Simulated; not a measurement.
# Cs4Si2P4, a composed functional: a self-consistent calculation at fixed positions

Program: an electronic-structure code (development build), plane waves with its own PAW datasets. The cell is a known structure type with other elements put in, at an estimated volume, with no exact symmetry. It was generated, and needn't be a real material.

## Input

Lengths are in Å, energies in eV and positions fractional. Keys for the starting density, mixing and convergence are left out.

```yaml
crystal:
  lattice:
    - [-0.07482744, -0.13299772, 6.29471073]
    - [6.95988687, -3.7353674, 3.14213674]
    - [7.10737436, 3.87292495, -3.31274607]
  atoms:
    - { symbol: Cs, position: [0.324206, 0.030217, 0.674454] }
    - { symbol: Cs, position: [0.660673, 0.978156, 0.322416] }
    - { symbol: Cs, position: [0.171703, 0.702957, 0.029842] }
    - { symbol: Cs, position: [0.839228, 0.337304, 0.972636] }
    - { symbol: Si, position: [0.258083, 0.503095, 0.506639] }
    - { symbol: Si, position: [0.758162, 0.484894, 0.491787] }
    - { symbol: P, position: [0.371157, 0.724515, 0.452761] }
    - { symbol: P, position: [0.628673, 0.260805, 0.533565] }
    - { symbol: P, position: [0.156173, 0.431957, 0.738033] }
    - { symbol: P, position: [0.870681, 0.563873, 0.276606] }
kpoints:
  mp_grid: { grid: [4, 3, 3], shift: [0.0, 0.5, 0.5] }
magnetization:
  spin_polarized: false
scf:
  occupations: { method: fermi_dirac }
  lower_state_search: "off"
hamiltonian:
  pseudopotentials: { kind: paw }
  xc: { exchange: r2scan, correlation: pbe }
basis:
  ecutwfc: 500
```

## Result

- Free energy: -27063.0475 eV per cell, -2706.3048 eV per atom (its zero depends on the PAW datasets)
- Energy extrapolated to zero smearing: -27063.0475 eV per cell
- Valence electrons: 64
- k-points at the start of the run: 19
- Spin: not polarised

Electrons near each atom are the smooth valence density's integral over a sphere (radii in Å: Cs 1.40, Si 1.40, P 1.39). The spheres may overlap, only waves up to 11 Å⁻¹ are summed, and the values aren't ionic charges.

| Atom | Electrons |
|---|---|
| Cs 1 | 6.72 |
| Cs 2 | 6.71 |
| Cs 3 | 6.71 |
| Cs 4 | 6.70 |
| Si 5 | 3.76 |
| Si 6 | 3.63 |
| P 7 | 4.68 |
| P 8 | 4.61 |
| P 9 | 4.60 |
| P 10 | 4.76 |

Long-wave Fourier components of the smooth valence density, as its integral over the cell times exp(-iG·r), in electrons:

| h k l | d, Å | Re | Im |
|---|---|---|---|
| 0 1 1 | 7.031 | 6.21 | 0.91 |
| 0 0 1 | 6.648 | -7.95 | -0.49 |
| 0 1 0 | 6.546 | -6.75 | -0.02 |
| 1 0 -1 | 5.792 | 0.88 | -0.53 |
| 1 1 0 | 5.692 | -1.08 | -0.53 |
| 1 1 -1 | 4.914 | -0.36 | -0.91 |
| 1 0 0 | 4.714 | -0.39 | -0.81 |
| 1 0 -2 | 4.087 | 8.67 | 0.57 |
| 0 1 2 | 4.004 | -9.55 | -0.86 |
| 1 2 0 | 3.971 | -6.94 | 2.56 |
| 0 2 1 | 3.937 | -11.2 | 2.40 |
| 1 -1 -1 | 3.926 | -6.20 | -1.85 |
| 1 1 1 | 3.905 | 7.40 | -0.99 |
| 1 -1 -2 | 3.801 | -0.93 | -0.16 |

This state isn't known to be the ground state.
